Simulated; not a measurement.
# Ag2Si2Eu, a composed functional: a self-consistent calculation at fixed positions

Program: an electronic-structure code (development build), plane waves with its own PAW datasets. The cell matches entry 1509795 of the Crystallography Open Database, at 0.980 times its volume per atom.

## Input

Lengths are in Å, energies in eV and positions fractional. Keys for the starting density, mixing and convergence are left out.

```yaml
crystal:
  lattice:
    - [0.0, 4.279658, 0.0]
    - [4.279658, 0.0, 0.0]
    - [2.139829, 2.139829, -5.209285]
  atoms:
    - { symbol: Ag, position: [0.75, 0.25, 0.5] }
    - { symbol: Ag, position: [0.25, 0.75, 0.5] }
    - { symbol: Si, position: [0.378, 0.378, 0.244] }
    - { symbol: Si, position: [0.622, 0.622, 0.756] }
    - { symbol: Eu, position: [0.0, 0.0, 0.0] }
kpoints:
  mp_grid: { grid: [5, 5, 4], shift: [0.5, 0.5, 0.0] }
magnetization:
  spin_polarized: false
scf:
  occupations: { method: cold, width: 0.1046 }
hamiltonian:
  pseudopotentials: { kind: paw }
  xc: { exchange: r2scan, correlation: pbe }
basis:
  ecutwfc: 500
```

## Result

- Free energy: -25258.7839 eV per cell, -5051.7568 eV per atom (its zero depends on the PAW datasets)
- Energy extrapolated to zero smearing: -25258.7847 eV per cell
- Valence electrons: 63
- k-points at the start of the run: 33
- Spin: not polarised

Electrons near each atom are the smooth valence density's integral over a sphere (radii in Å: Ag 1.40, Si 1.40, Eu 1.40). The spheres may overlap, only waves up to 11 Å⁻¹ are summed, and the values aren't ionic charges.

| Atom | Electrons |
|---|---|
| Ag 1 | 18.35 |
| Ag 2 | 18.35 |
| Si 3 | 3.48 |
| Si 4 | 3.48 |
| Eu 5 | 14.62 |

Long-wave Fourier components of the smooth valence density, as the integral over the cell of the density times exp(-iG·r), in electrons:

| h k l | d, Å | Re | Im |
|---|---|---|---|
| 0 0 1 | 5.209 | -19.0 | 0.00 |
| 0 1 0 | 3.959 | 8.92 | 0.00 |
| 0 1 1 | 3.959 | 8.91 | 0.00 |
| 1 0 0 | 3.959 | 8.92 | 0.00 |
| 1 0 1 | 3.959 | 8.91 | 0.00 |
| 1 1 1 | 3.026 | -13.7 | 0.00 |
| 1 -1 0 | 3.026 | -13.7 | 0.00 |
| 0 1 2 | 2.697 | 9.60 | 0.00 |
| 0 1 -1 | 2.697 | 9.60 | 0.00 |
| 1 0 2 | 2.697 | 9.60 | 0.00 |
| 1 0 -1 | 2.697 | 9.60 | 0.00 |
| 1 1 0 | 2.617 | 31.0 | 0.00 |
| 1 1 2 | 2.617 | 31.0 | 0.00 |
| 1 -1 1 | 2.617 | 31.0 | 0.00 |

This state isn't known to be the ground state. Spin polarisation was switched off, and a magnetic state may lie much lower.
